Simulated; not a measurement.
# O2Rb2Hg, r2SCAN: a self-consistent calculation at fixed positions

Program: an electronic-structure code (development build), plane waves with its own PAW datasets. The cell is strained, with displaced atoms. It was generated, and needn't be a real material.

## Input

Lengths are in Å, energies in eV and positions fractional. Keys for the starting density, mixing and convergence are left out.

```yaml
crystal:
  lattice:
    - [-0.092205, 3.978834, 0.11617]
    - [4.002072, -0.092205, 0.018096]
    - [1.923846, 1.743744, -7.069434]
  atoms:
    - { symbol: O, position: [0.128398, 0.156304, 0.72695] }
    - { symbol: O, position: [0.846517, 0.858451, 0.276143] }
    - { symbol: Rb, position: [0.333883, 0.324196, 0.328381] }
    - { symbol: Rb, position: [0.66062, 0.646739, 0.681059] }
    - { symbol: Hg, position: [0.990062, 0.986463, 0.00318] }
kpoints:
  mp_grid: { grid: [5, 5, 3], shift: [0.5, 0.0, 0.0] }
magnetization:
  spin_polarized: false
scf:
  occupations: { method: fermi_dirac }
  lower_state_search: "off"
hamiltonian:
  pseudopotentials: { kind: paw }
  xc: r2scan
basis:
  ecutwfc: 500
```

## Result

- Free energy: -21521.4012 eV per cell, -4304.2802 eV per atom (its zero depends on the PAW datasets)
- Energy extrapolated to zero smearing: -21521.4012 eV per cell
- Valence electrons: 50
- k-points at the start of the run: 38
- Spin: not polarised

Electrons near each atom are the smooth valence density's integral over a sphere (radii in Å: O 0.95, Rb 1.40, Hg 1.40). The spheres may overlap, only waves up to 11 Å⁻¹ are summed, and the values aren't ionic charges.

| Atom | Electrons |
|---|---|
| O 1 | 5.63 |
| O 2 | 5.64 |
| Rb 3 | 7.51 |
| Rb 4 | 7.51 |
| Hg 5 | 18.91 |

Long-wave Fourier components of the smooth valence density, as the integral over the cell of the density times exp(-iG·r), in electrons:

| h k l | d, Å | Re | Im |
|---|---|---|---|
| 0 0 1 | 7.127 | 9.49 | -0.14 |
| 1 0 0 | 3.883 | 15.7 | 1.34 |
| 0 1 0 | 3.861 | 15.2 | 0.45 |
| 0 1 1 | 3.839 | 16.4 | 0.21 |
| 1 0 1 | 3.770 | 15.7 | 1.17 |
| 0 0 2 | 3.564 | -1.86 | 0.00 |
| 1 0 -1 | 3.137 | 13.6 | 0.76 |
| 0 1 -1 | 3.076 | 13.0 | 2.67 |
| 0 1 2 | 3.043 | 13.6 | 1.33 |
| 1 0 2 | 2.964 | 13.0 | -0.51 |
| 1 -1 0 | 2.886 | 28.7 | 0.24 |
| 1 1 1 | 2.754 | 27.3 | 2.24 |
| 1 -1 -1 | 2.707 | 7.12 | 0.00 |
| 1 -1 1 | 2.644 | 6.35 | -0.35 |

This state isn't known to be the ground state.
